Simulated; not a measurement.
# Se4Ga2, PBE: a self-consistent calculation at fixed positions

Program: an electronic-structure code (development build), plane waves with its own PAW datasets. The cell is a crystal's, with a point defect. It was generated, and needn't be a real material.

## Input

Lengths are in Å, energies in eV and positions fractional. Keys for the starting density, mixing and convergence are left out.

```yaml
crystal:
  lattice:
    - [-0.131441, 5.615865, -0.01994]
    - [5.581833, -0.131441, -0.01136]
    - [2.735963, 2.761112, -5.283347]
  atoms:
    - { symbol: Se, position: [0.398508, 0.379497, 0.742044] }
    - { symbol: Se, position: [0.622816, 0.142152, 0.266021] }
    - { symbol: Se, position: [0.864768, 0.852764, 0.736631] }
    - { symbol: Se, position: [0.117009, 0.629634, 0.20358] }
    - { symbol: Ga, position: [0.734141, 0.21499, 0.513698] }
    - { symbol: Ga, position: [0.021851, 0.039765, 0.025318] }
kpoints:
  mp_grid: { grid: [4, 4, 4], shift: [0.5, 0.5, 0.5] }
magnetization:
  spin_polarized: false
scf:
  occupations: { method: fermi_dirac }
  lower_state_search: "off"
hamiltonian:
  pseudopotentials: { kind: paw }
  xc: pbe
basis:
  ecutwfc: 420
```

## Result

- Free energy: -29442.7628 eV per cell, -4907.1271 eV per atom (its zero depends on the PAW datasets)
- Energy extrapolated to zero smearing: -29442.6625 eV per cell
- Valence electrons: 90
- k-points at the start of the run: 32
- Spin: not polarised

Electrons near each atom are the smooth valence density's integral over a sphere (radii in Å: Se 1.40, Ga 1.40). The spheres may overlap, only waves up to 11 Å⁻¹ are summed, and the values aren't ionic charges.

| Atom | Electrons |
|---|---|
| Se 1 | 15.06 |
| Se 2 | 15.12 |
| Se 3 | 14.82 |
| Se 4 | 14.94 |
| Ga 5 | 12.54 |
| Ga 6 | 12.23 |

Long-wave Fourier components of the smooth valence density, as its integral over the cell times exp(-iG·r), in electrons:

| h k l | d, Å | Re | Im |
|---|---|---|---|
| 0 0 1 | 5.268 | 0.61 | -0.21 |
| 1 0 1 | 4.968 | 13.0 | -20.2 |
| 0 1 1 | 4.938 | 2.31 | 8.74 |
| 1 0 0 | 4.938 | 8.12 | 11.9 |
| 0 1 0 | 4.920 | 10.5 | -12.6 |
| 1 -1 0 | 4.052 | -0.01 | -2.62 |
| 1 1 1 | 3.866 | -1.47 | -8.21 |
| 1 -1 1 | 3.215 | 14.9 | 42.1 |
| 1 -1 -1 | 3.208 | 14.8 | -42.3 |
| 1 1 2 | 3.129 | 22.5 | -46.0 |
| 1 1 0 | 3.105 | 17.8 | 43.4 |
| 1 0 2 | 2.987 | 6.43 | -4.32 |
| 0 1 2 | 2.978 | 15.7 | -8.02 |
| 1 0 -1 | 2.967 | 14.5 | -10.3 |

This state isn't known to be the ground state.
